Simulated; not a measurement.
# Ag3Fe3Se6, r2SCAN: a self-consistent calculation at fixed positions

Program: an electronic-structure code (development build), plane waves with its own PAW datasets. The cell is a known structure type with other elements put in, at an estimated volume. It was generated, and needn't be a real material. It carries a charge of +2 e.

## Input

Lengths are in Å, energies in eV and positions fractional. Keys for the starting density, mixing and convergence are left out.

```yaml
crystal:
  lattice:
    - [3.558595, 6.163665, 0.0]
    - [-3.558595, 6.163665, 0.0]
    - [0.0, 0.0, 5.328528]
  atoms:
    - { symbol: Ag, position: [0.0, 0.0, 0.0] }
    - { symbol: Fe, position: [0.5, 0.5, 0.5] }
    - { symbol: Fe, position: [0.0, 0.5, 0.5] }
    - { symbol: Fe, position: [0.5, 0.0, 0.5] }
    - { symbol: Se, position: [0.1667, 0.6666, 0.75] }
    - { symbol: Se, position: [0.1667, 0.1667, 0.75] }
    - { symbol: Se, position: [0.6666, 0.1667, 0.75] }
    - { symbol: Se, position: [0.8333, 0.3334, 0.25] }
    - { symbol: Se, position: [0.3334, 0.8333, 0.25] }
    - { symbol: Se, position: [0.8333, 0.8333, 0.25] }
    - { symbol: Ag, position: [0.3333, 0.3334, 0.25] }
    - { symbol: Ag, position: [0.6667, 0.6666, 0.75] }
kpoints:
  mp_grid: { grid: [3, 3, 4], shift: [0.0, 0.0, 0.0] }
magnetization:
  spin_polarized: false
scf:
  occupations: { method: gaussian, width: 0.1617 }
  lower_state_search: "off"
hamiltonian:
  pseudopotentials: { kind: paw }
  xc: r2scan
total_charge: 2
basis:
  ecutwfc: 500
```

## Result

- Free energy: -69154.6633 eV per cell, -5762.8886 eV per atom (its zero depends on the PAW datasets)
- Energy extrapolated to zero smearing: -69154.5558 eV per cell
- Valence electrons: 199
- k-points at the start of the run: 14
- Spin: not polarised

Electrons near each atom are the smooth valence density's integral over a sphere (radii in Å: Ag 1.40, Fe 1.40, Se 1.40). The spheres may overlap, only waves up to 11 Å⁻¹ are summed, and the values aren't ionic charges.

| Atom | Electrons |
|---|---|
| Ag 1 | 18.44 |
| Fe 2 | 15.66 |
| Fe 3 | 15.66 |
| Fe 4 | 15.66 |
| Se 5 | 14.91 |
| Se 6 | 14.91 |
| Se 7 | 14.91 |
| Se 8 | 14.91 |
| Se 9 | 14.91 |
| Se 10 | 14.91 |
| Ag 11 | 17.96 |
| Ag 12 | 17.96 |

Long-wave Fourier components of the smooth valence density, as the integral over the cell of the density times exp(-iG·r), in electrons:

| h k l | d, Å | Re | Im |
|---|---|---|---|
| 0 1 0 | 6.164 | -0.34 | 0.00 |
| 1 0 0 | 6.164 | -0.32 | 0.00 |
| 1 1 0 | 6.164 | -0.32 | 0.00 |
| 0 0 1 | 5.329 | -26.2 | 0.00 |
| 0 1 1 | 4.031 | 24.0 | 0.00 |
| 0 1 -1 | 4.031 | 31.8 | 0.00 |
| 1 0 1 | 4.031 | 24.0 | 0.00 |
| 1 0 -1 | 4.031 | 31.8 | 0.00 |
| 1 1 1 | 4.031 | 31.8 | 0.00 |
| 1 1 -1 | 4.031 | 24.0 | 0.00 |
| 1 -1 0 | 3.559 | 5.68 | 0.00 |
| 1 2 0 | 3.559 | 5.68 | 0.00 |
| 2 1 0 | 3.559 | 5.68 | 0.00 |
| 0 2 0 | 3.082 | 1.73 | 0.00 |

This state isn't known to be the ground state. Spin polarisation was switched off, and a magnetic state may lie much lower.
